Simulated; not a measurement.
# KCl, LDA: a self-consistent calculation at fixed positions

Program: an electronic-structure code (development build), plane waves with its own PAW datasets. The cell matches entry 9003128 of the Crystallography Open Database, at 0.996 times its volume per atom.

## Input

Lengths are in Å, energies in eV and positions fractional. Keys for the starting density, mixing and convergence are left out.

```yaml
crystal:
  lattice:
    - [0.0, 3.189466, 3.189466]
    - [3.189466, 0.0, 3.189466]
    - [3.189466, 3.189466, 0.0]
  atoms:
    - { symbol: K, position: [0.0, 0.0, 0.0] }
    - { symbol: Cl, position: [0.5, 0.5, 0.5] }
kpoints:
  mp_grid: { grid: [5, 5, 5], shift: [0.0, 0.0, 0.0] }
magnetization:
  spin_polarized: false
scf:
  occupations: { method: fermi_dirac }
  lower_state_search: "off"
hamiltonian:
  pseudopotentials: { kind: paw }
  xc: lda
basis:
  ecutwfc: 420
```

## Result

- Free energy: -2544.2138 eV per cell, -1272.1069 eV per atom (its zero depends on the PAW datasets)
- Energy extrapolated to zero smearing: -2544.2138 eV per cell
- Valence electrons: 16
- k-points at the start of the run: 10
- Spin: not polarised

Electrons near each atom are the smooth valence density's integral over a sphere (radii in Å: K 1.40, Cl 1.28). The spheres may overlap, only waves up to 11 Å⁻¹ are summed, and the values aren't ionic charges.

| Atom | Electrons |
|---|---|
| K 1 | 7.81 |
| Cl 2 | 6.17 |

Long-wave Fourier components of the smooth valence density, as its integral over the cell times exp(-iG·r), in electrons:

| h k l | d, Å | Re | Im |
|---|---|---|---|
| 0 0 1 | 3.683 | 1.38 | 0.00 |
| 0 1 0 | 3.683 | 1.38 | 0.00 |
| 1 0 0 | 3.683 | 1.38 | 0.00 |
| 1 1 1 | 3.683 | 1.38 | 0.00 |
| 0 1 1 | 3.189 | 9.18 | 0.00 |
| 1 0 1 | 3.189 | 9.18 | 0.00 |
| 1 1 0 | 3.189 | 9.18 | 0.00 |
| 0 1 -1 | 2.255 | 5.57 | 0.00 |
| 1 0 -1 | 2.255 | 5.57 | 0.00 |
| 1 1 2 | 2.255 | 5.57 | 0.00 |
| 1 2 1 | 2.255 | 5.57 | 0.00 |
| 1 -1 0 | 2.255 | 5.57 | 0.00 |
| 2 1 1 | 2.255 | 5.57 | 0.00 |
| 0 1 2 | 1.923 | 1.56 | 0.00 |

This state isn't known to be the ground state.
